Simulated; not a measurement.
# As2Na2Ti2O, r2SCAN: a self-consistent calculation at fixed positions

Program: an electronic-structure code (development build), plane waves with its own PAW datasets. The cell is a known structure type with other elements put in, then strained and with its atoms displaced. It was generated, and needn't be a real material.

## Input

Lengths are in Å, energies in eV and positions fractional. Keys for the starting density, mixing and convergence are left out.

```yaml
crystal:
  lattice:
    - [-0.051843, 3.983705, 0.015154]
    - [4.015177, -0.051843, 0.062273]
    - [1.857514, 1.935719, -7.622907]
  atoms:
    - { symbol: As, position: [0.116536, 0.11939, 0.757603] }
    - { symbol: As, position: [0.875165, 0.88128, 0.25527] }
    - { symbol: Na, position: [0.311027, 0.309131, 0.371173] }
    - { symbol: Na, position: [0.678604, 0.658704, 0.645032] }
    - { symbol: Ti, position: [0.50913, 0.971225, 0.008212] }
    - { symbol: Ti, position: [0.982131, 0.513866, 0.996254] }
    - { symbol: O, position: [0.517648, 0.509829, 0.001384] }
kpoints:
  mp_grid: { grid: [5, 5, 3], shift: [0.0, 0.0, 0.0] }
magnetization:
  spin_polarized: false
scf:
  occupations: { method: gaussian, width: 0.0408 }
  lower_state_search: "off"
hamiltonian:
  pseudopotentials: { kind: paw }
  xc: r2scan
basis:
  ecutwfc: 500
```

## Result

- Free energy: -18290.5223 eV per cell, -2612.9318 eV per atom (its zero depends on the PAW datasets)
- Energy extrapolated to zero smearing: -18290.5215 eV per cell
- Valence electrons: 78
- k-points at the start of the run: 38
- Spin: not polarised

Electrons near each atom are the smooth valence density's integral over a sphere (radii in Å: As 1.40, Na 1.40, Ti 1.40, O 0.95). The spheres may overlap, only waves up to 11 Å⁻¹ are summed, and the values aren't ionic charges.

| Atom | Electrons |
|---|---|
| As 1 | 14.24 |
| As 2 | 14.20 |
| Na 3 | 8.33 |
| Na 4 | 8.33 |
| Ti 5 | 11.31 |
| Ti 6 | 11.37 |
| O 7 | 5.88 |

Long-wave Fourier components of the smooth valence density, as the integral over the cell of the density times exp(-iG·r), in electrons:

| h k l | d, Å | Re | Im |
|---|---|---|---|
| 0 0 1 | 7.659 | 16.8 | 0.19 |
| 0 1 0 | 3.912 | 5.56 | 1.94 |
| 1 0 0 | 3.862 | 6.15 | 2.29 |
| 0 1 1 | 3.852 | 5.50 | 1.08 |
| 1 0 1 | 3.847 | 4.99 | 2.62 |
| 0 0 2 | 3.829 | -3.37 | 1.55 |
| 0 1 -1 | 3.205 | -5.90 | 4.35 |
| 1 0 -1 | 3.153 | -5.85 | 1.35 |
| 1 0 2 | 3.128 | -6.33 | 2.93 |
| 0 1 2 | 3.107 | -6.61 | 2.50 |
| 1 -1 0 | 2.864 | 23.3 | -0.29 |
| 1 1 1 | 2.791 | 22.6 | -0.85 |
| 1 -1 1 | 2.698 | -16.0 | 1.11 |
| 1 -1 -1 | 2.668 | -17.6 | 0.05 |

This state isn't known to be the ground state.
